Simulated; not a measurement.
# F6KTl2Mo, r2SCAN: a self-consistent calculation at fixed positions

Program: an electronic-structure code (development build), plane waves with its own PAW datasets. The cell is a slab in vacuum. It was generated, and needn't be a real material.

## Input

Lengths are in Å, energies in eV and positions fractional. Keys for the starting density, mixing and convergence are left out.

```yaml
crystal:
  lattice:
    - [6.488658, 0.0, 0.0]
    - [3.286733, 5.581355, 0.0]
    - [0.0, 0.0, 20.93456386]
  atoms:
    - { symbol: F, position: [0.869404, 0.349696, 0.4547815] }
    - { symbol: F, position: [0.34639, 0.893632, 0.45644035] }
    - { symbol: F, position: [0.507786, 0.070977, 0.59397291] }
    - { symbol: F, position: [0.082393, 0.507251, 0.58456082] }
    - { symbol: F, position: [0.563346, 0.488628, 0.59140446] }
    - { symbol: F, position: [0.877769, 0.882729, 0.45102736] }
    - { symbol: K, position: [0.716451, 0.69256, 0.52493335] }
    - { symbol: Tl, position: [0.362561, 0.362317, 0.45630471] }
    - { symbol: Tl, position: [0.059185, 0.032158, 0.58398713] }
    - { symbol: Mo, position: [0.017355, 0.040215, 0.40602709] }
kpoints:
  mp_grid: { grid: [3, 3, 1], shift: [0.0, 0.0, 0.0] }
magnetization:
  spin_polarized: true
scf:
  occupations: { method: fermi_dirac }
hamiltonian:
  pseudopotentials: { kind: paw }
  xc: r2scan
efield:
  axis: 3
  dipole_correction: true
basis:
  ecutwfc: 500
```

## Result

- Free energy: -34282.3019 eV per cell, -3428.2302 eV per atom (its zero depends on the PAW datasets)
- Energy extrapolated to zero smearing: -34282.2145 eV per cell
- Valence electrons: 91
- k-points at the start of the run: 5
- Spin: collinear
- Total spin moment of the cell: about 3.0 μB

Electrons near each atom are the smooth valence density's integral over a sphere (radii in Å: F 0.96, K 1.40, Tl 1.40, Mo 1.40). The spheres may overlap, only waves up to 11 Å⁻¹ are summed, and the values aren't ionic charges. The spin moments are the program's own, from other spheres that don't overlap.

| Atom | Electrons | Spin moment, μB |
|---|---|---|
| F 1 | 6.71 | 0.04 |
| F 2 | 6.69 | 0.09 |
| F 3 | 6.53 | -0.35 |
| F 4 | 6.57 | -0.22 |
| F 5 | 6.56 | -0.28 |
| F 6 | 6.74 | 0.06 |
| K 7 | 7.95 | -0.01 |
| Tl 8 | 11.04 | 0.01 |
| Tl 9 | 11.04 | 0.00 |
| Mo 10 | 12.51 | 1.67 |

Long-wave Fourier components of the smooth valence density, as its integral over the cell times exp(-iG·r), in electrons:

| h k l | d, Å | Re | Im |
|---|---|---|---|
| 0 0 1 | 20.935 | -81.3 | 2.20 |
| 0 0 2 | 10.467 | 55.5 | -2.49 |
| 0 0 3 | 6.978 | -22.6 | -0.42 |
| 1 1 0 | 5.628 | 8.41 | -5.18 |
| 1 0 0 | 5.591 | 10.9 | -1.97 |
| 0 1 0 | 5.581 | 10.5 | -5.87 |
| 1 1 1 | 5.435 | -6.25 | -0.78 |
| 1 1 -1 | 5.435 | -6.05 | 9.95 |
| 1 0 1 | 5.402 | -9.45 | -4.30 |
| 1 0 -1 | 5.402 | -8.42 | 6.88 |
| 0 1 1 | 5.393 | -9.30 | -0.70 |
| 0 1 -1 | 5.393 | -7.15 | 9.53 |
| 0 0 4 | 5.234 | -7.33 | 6.57 |
| 1 1 2 | 4.957 | 0.16 | 5.72 |

This state isn't known to be the ground state.
